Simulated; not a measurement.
# In2Si2O7, a composed functional: a self-consistent calculation at fixed positions

Program: an electronic-structure code (development build), plane waves with its own PAW datasets. The cell matches entry 8101227 of the Crystallography Open Database, at 0.999 times its volume per atom.

## Input

Lengths are in Å, energies in eV and positions fractional. Keys for the starting density, mixing and convergence are left out.

```yaml
crystal:
  lattice:
    - [3.31196474, 4.30065569, 0.0]
    - [3.31196474, -4.30065569, 0.0]
    - [1.05371063, 0.0, -4.58603648]
  atoms:
    - { symbol: In, position: [0.30771, 0.69229, 0.0] }
    - { symbol: In, position: [0.69229, 0.30771, 0.0] }
    - { symbol: Si, position: [0.2203, 0.2203, 0.5899] }
    - { symbol: Si, position: [0.7797, 0.7797, 0.4101] }
    - { symbol: O, position: [0.0, 0.0, 0.5] }
    - { symbol: O, position: [0.3902, 0.3902, 0.2823] }
    - { symbol: O, position: [0.6098, 0.6098, 0.7177] }
    - { symbol: O, position: [0.3912, 0.0784, 0.7817] }
    - { symbol: O, position: [0.9216, 0.6088, 0.2183] }
    - { symbol: O, position: [0.6088, 0.9216, 0.2183] }
    - { symbol: O, position: [0.0784, 0.3912, 0.7817] }
kpoints:
  mp_grid: { grid: [4, 4, 4], shift: [0.0, 0.0, 0.5] }
magnetization:
  spin_polarized: false
scf:
  occupations: { method: fermi_dirac }
  lower_state_search: "off"
hamiltonian:
  pseudopotentials: { kind: paw }
  xc:
    exchange: { pbe: { weight: 1.0, kappa: 0.66, mu: 0.1296 } }
    correlation: pbe
basis:
  ecutwfc: 420
```

## Result

- Free energy: -16206.0240 eV per cell, -1473.2749 eV per atom (its zero depends on the PAW datasets)
- Energy extrapolated to zero smearing: -16206.0240 eV per cell
- Valence electrons: 76
- k-points at the start of the run: 20
- Spin: not polarised

Electrons near each atom are the smooth valence density's integral over a sphere (radii in Å: In 1.40, Si 1.40, O 0.95). The spheres may overlap, only waves up to 11 Å⁻¹ are summed, and the values aren't ionic charges.

| Atom | Electrons |
|---|---|
| In 1 | 11.63 |
| In 2 | 11.63 |
| Si 3 | 7.29 |
| Si 4 | 7.29 |
| O 5 | 5.99 |
| O 6 | 5.86 |
| O 7 | 5.86 |
| O 8 | 5.82 |
| O 9 | 5.82 |
| O 10 | 5.82 |
| O 11 | 5.82 |

Long-wave Fourier components of the smooth valence density, as its integral over the cell times exp(-iG·r), in electrons:

| h k l | d, Å | Re | Im |
|---|---|---|---|
| 0 1 0 | 5.163 | -8.27 | 0.00 |
| 1 0 0 | 5.163 | -8.27 | 0.00 |
| 0 0 1 | 4.586 | 12.8 | 0.00 |
| 1 -1 0 | 4.301 | -2.62 | 0.00 |
| 0 1 1 | 3.781 | -3.77 | 0.00 |
| 1 0 1 | 3.781 | -3.77 | 0.00 |
| 1 1 0 | 3.228 | 1.66 | 0.00 |
| 0 1 -1 | 3.159 | -14.2 | 0.00 |
| 1 0 -1 | 3.159 | -14.2 | 0.00 |
| 1 -1 1 | 3.137 | -21.2 | 0.00 |
| 1 -1 -1 | 3.137 | -21.2 | 0.00 |
| 1 1 1 | 2.971 | 20.2 | 0.00 |
| 1 -2 0 | 2.620 | 8.28 | 0.00 |
| 2 -1 0 | 2.620 | 8.28 | 0.00 |

This state isn't known to be the ground state.
